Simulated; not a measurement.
# GdAs, PBE: a self-consistent calculation at fixed positions

Program: an electronic-structure code (development build), plane waves with its own PAW datasets. The cell is a known structure type with other elements put in, then strained and with its atoms displaced. It was generated, and needn't be a real material.

## Input

Lengths are in Å, energies in eV and positions fractional. Keys for the starting density, mixing and convergence are left out.

```yaml
crystal:
  lattice:
    - [-0.090392, 3.066834, 2.887741]
    - [2.816141, 0.035602, 2.761746]
    - [2.934316, 3.059015, -0.082573]
  atoms:
    - { symbol: Gd, position: [0.468418, 0.502311, 0.543982] }
    - { symbol: As, position: [0.051797, 0.971488, 0.010666] }
kpoints:
  mp_grid: { grid: [5, 6, 5], shift: [0.5, 0.0, 0.5] }
magnetization:
  spin_polarized: true
scf:
  occupations: { method: fermi_dirac }
hamiltonian:
  pseudopotentials: { kind: paw }
  xc: pbe
basis:
  ecutwfc: 420
```

## Result

- Free energy: -14191.1622 eV per cell, -7095.5811 eV per atom (its zero depends on the PAW datasets)
- Energy extrapolated to zero smearing: -14191.1583 eV per cell
- Valence electrons: 33
- k-points at the start of the run: 76
- Spin: collinear
- Total spin moment of the cell: about 7.0 μB

Electrons near each atom are the smooth valence density's integral over a sphere (radii in Å: Gd 1.40, As 1.40). The spheres may overlap, only waves up to 11 Å⁻¹ are summed, and the values aren't ionic charges. The spin moments are the program's own, from other spheres that don't overlap.

| Atom | Electrons | Spin moment, μB |
|---|---|---|
| Gd 1 | 15.74 | 6.90 |
| As 2 | 14.27 | -0.05 |

Long-wave Fourier components of the smooth valence density, as the integral over the cell of the density times exp(-iG·r), in electrons:

| h k l | d, Å | Re | Im |
|---|---|---|---|
| 1 0 0 | 3.485 | -0.91 | -5.90 |
| 0 0 1 | 3.472 | -0.13 | 2.45 |
| 1 1 1 | 3.336 | -0.68 | -1.26 |
| 0 1 0 | 3.284 | -0.63 | 2.08 |
| 1 0 1 | 3.045 | 20.0 | -4.75 |
| 0 1 1 | 2.915 | 19.5 | -1.76 |
| 1 1 0 | 2.860 | 19.4 | 0.36 |
| 1 0 -1 | 2.119 | 13.6 | 1.31 |
| 1 1 2 | 2.116 | 13.8 | -4.63 |
| 2 1 1 | 2.101 | 13.4 | -3.10 |
| 1 -1 0 | 2.095 | 13.4 | -2.13 |
| 0 1 -1 | 2.069 | 13.8 | 3.55 |
| 1 2 1 | 1.972 | 13.3 | -0.92 |
| 2 0 1 | 1.833 | -0.78 | -4.95 |

This state isn't known to be the ground state.
